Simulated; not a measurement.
# Ru3Ti, a composed functional: a self-consistent calculation at fixed positions

Program: an electronic-structure code (development build), plane waves with its own PAW datasets. The cell is a known structure type with other elements put in, then strained and with its atoms displaced. It was generated, and needn't be a real material.

## Input

Lengths are in Å, energies in eV and positions fractional. Keys for the starting density, mixing and convergence are left out.

```yaml
crystal:
  lattice:
    - [3.935368, -0.017582, -0.052721]
    - [-0.017582, 4.018161, 0.063101]
    - [-0.052721, 0.063101, 3.878126]
  atoms:
    - { symbol: Ru, position: [0.98513, 0.502239, 0.527699], spin: 2.0 }
    - { symbol: Ru, position: [0.498699, 0.956634, 0.474755], spin: 2.0 }
    - { symbol: Ru, position: [0.48172, 0.486351, 0.000369], spin: 2.0 }
    - { symbol: Ti, position: [0.004704, 0.009994, 0.031432], spin: 1.0 }
kpoints:
  mp_grid: { grid: [5, 5, 5], shift: [0, 0, 0] }
magnetization:
  spin_polarized: true
scf:
  occupations: { method: cold, width: 0.2734 }
hamiltonian:
  pseudopotentials: { kind: paw }
  xc:
    exchange: hjs_pbesol
    correlation: pbesol
    exx: { coeff: 0.245, omega: 0.263 }
basis:
  ecutwfc: 420
```

## Result

- Free energy: -19985.1351 eV per cell, -4996.2838 eV per atom (its zero depends on the PAW datasets)
- Energy extrapolated to zero smearing: -19985.1360 eV per cell
- Valence electrons: 60
- k-points at the start of the run: 63
- Spin: collinear
- Total spin moment of the cell: about 1.8 μB

Electrons near each atom are the smooth valence density's integral over a sphere (radii in Å: Ru 1.40, Ti 1.40). The spheres may overlap, only waves up to 11 Å⁻¹ are summed, and the values aren't ionic charges. The spin moments are the program's own, from other spheres that don't overlap.

| Atom | Electrons | Spin moment, μB |
|---|---|---|
| Ru 1 | 15.19 | 0.69 |
| Ru 2 | 15.22 | 0.52 |
| Ru 3 | 15.19 | 0.77 |
| Ti 4 | 10.98 | -0.25 |

Long-wave Fourier components of the smooth valence density, as its integral over the cell times exp(-iG·r), in electrons:

| h k l | d, Å | Re | Im |
|---|---|---|---|
| 0 1 0 | 4.016 | -3.51 | 1.80 |
| 1 0 0 | 3.934 | -3.05 | -0.62 |
| 0 0 1 | 3.876 | -2.89 | -1.58 |
| 0 1 1 | 2.834 | -1.79 | -8.14 |
| 1 -1 0 | 2.822 | -1.91 | 1.90 |
| 1 1 0 | 2.799 | -2.07 | -2.07 |
| 1 0 -1 | 2.799 | -2.04 | -3.67 |
| 0 1 -1 | 2.746 | -2.27 | 0.54 |
| 1 0 1 | 2.725 | -2.36 | -0.33 |
| 1 -1 -1 | 2.328 | 26.2 | 0.57 |
| 1 1 1 | 2.272 | 25.3 | 2.10 |
| 1 1 -1 | 2.266 | 25.8 | 4.55 |
| 1 -1 1 | 2.238 | 25.7 | -1.87 |
| 0 2 0 | 2.008 | 21.0 | 3.25 |

This state isn't known to be the ground state.
